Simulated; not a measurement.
# VF3K, PBE +U with spin-orbit coupling: a self-consistent calculation at fixed positions

Program: an electronic-structure code (development build), plane waves with its own PAW datasets. The cell is strained, with displaced atoms. It was generated, and needn't be a real material.

## Input

Lengths are in Å, energies in eV and positions fractional. Keys for the starting density, mixing and convergence are left out.

```yaml
crystal:
  lattice:
    - [4.054186, -0.080404, 0.075533]
    - [-0.080404, 4.034784, 0.031385]
    - [0.075533, 0.031385, 4.18118]
  atoms:
    - { symbol: V, position: [0.470038, 0.573405, 0.508603], spin: 2, spin_axis: [0.01806, 0.0075, 0.99981] }
    - { symbol: F, position: [0.452956, 0.471051, 0.976389] }
    - { symbol: F, position: [0.066165, 0.547737, 0.469377] }
    - { symbol: F, position: [0.453115, 0.048314, 0.498131] }
    - { symbol: K, position: [0.028795, 0.975874, 0.973738] }
kpoints:
  mp_grid: { grid: [5, 5, 4], shift: [0.0, 0.5, 0.5] }
magnetization:
  noncollinear: true
  spin_orbit: true
scf:
  occupations: { method: gaussian, width: 0.0339 }
hamiltonian:
  pseudopotentials: { kind: paw_fr }
  xc: pbe
  hubbard:
    projectors: all-electron-ortho-atomic
    sites: [{ species: V, l: d, u_eff: 4.87 }]
basis:
  ecutwfc: 420
```

## Result

- Free energy: -6876.7035 eV per cell, -1375.3407 eV per atom (its zero depends on the PAW datasets)
- Energy extrapolated to zero smearing: -6876.7035 eV per cell
- Valence electrons: 43
- k-points at the start of the run: 100
- Spin: spinor wavefunctions
- Total spin moment of the cell: about (0.1, 0.0, 3.0) μB

Electrons near each atom are the smooth valence density's integral over a sphere (radii in Å: V 1.40, F 0.96, K 1.40). The spheres may overlap, only waves up to 11 Å⁻¹ are summed, and the values aren't ionic charges. The spin moments are the program's own, under a smooth weight round each atom that overlaps its neighbours', so an atom can show some of a neighbour's spin and they needn't add up to the total.

| Atom | Electrons | Spin moment (x, y, z), μB |
|---|---|---|
| V 1 | 13.36 | 0.04, 0.02, 2.40 |
| F 2 | 6.75 | 0.00, 0.00, 0.19 |
| F 3 | 6.90 | 0.01, 0.00, 0.42 |
| F 4 | 6.79 | 0.01, 0.00, 0.27 |
| K 5 | 7.88 | 0.00, 0.00, 0.01 |

Eigenvalues of the Hubbard occupation matrices (spin and orbital together):

- V 1 3d: 0.04 0.05 0.05 0.09 0.10 0.13 0.15 0.99 0.99 0.99

Long-wave Fourier components of the smooth valence density, as its integral over the cell times exp(-iG·r), in electrons:

| h k l | d, Å | Re | Im |
|---|---|---|---|
| 0 0 1 | 4.179 | -9.90 | 1.26 |
| 1 0 0 | 4.050 | -9.74 | -9.12 |
| 0 1 0 | 4.032 | -8.72 | 4.18 |
| 1 0 1 | 2.964 | 8.21 | 1.53 |
| 0 1 1 | 2.926 | 6.89 | -3.34 |
| 1 -1 0 | 2.917 | 6.70 | 1.55 |
| 0 1 -1 | 2.878 | 6.59 | -4.37 |
| 1 0 -1 | 2.856 | 7.84 | 4.13 |
| 1 1 0 | 2.802 | 7.84 | 3.69 |
| 1 -1 1 | 2.409 | 11.3 | -0.34 |
| 1 -1 -1 | 2.375 | 11.3 | -5.41 |
| 1 1 1 | 2.368 | 9.83 | 3.24 |
| 1 1 -1 | 2.288 | 8.72 | -1.47 |
| 0 0 2 | 2.089 | 21.3 | 3.28 |

This state isn't known to be the ground state.
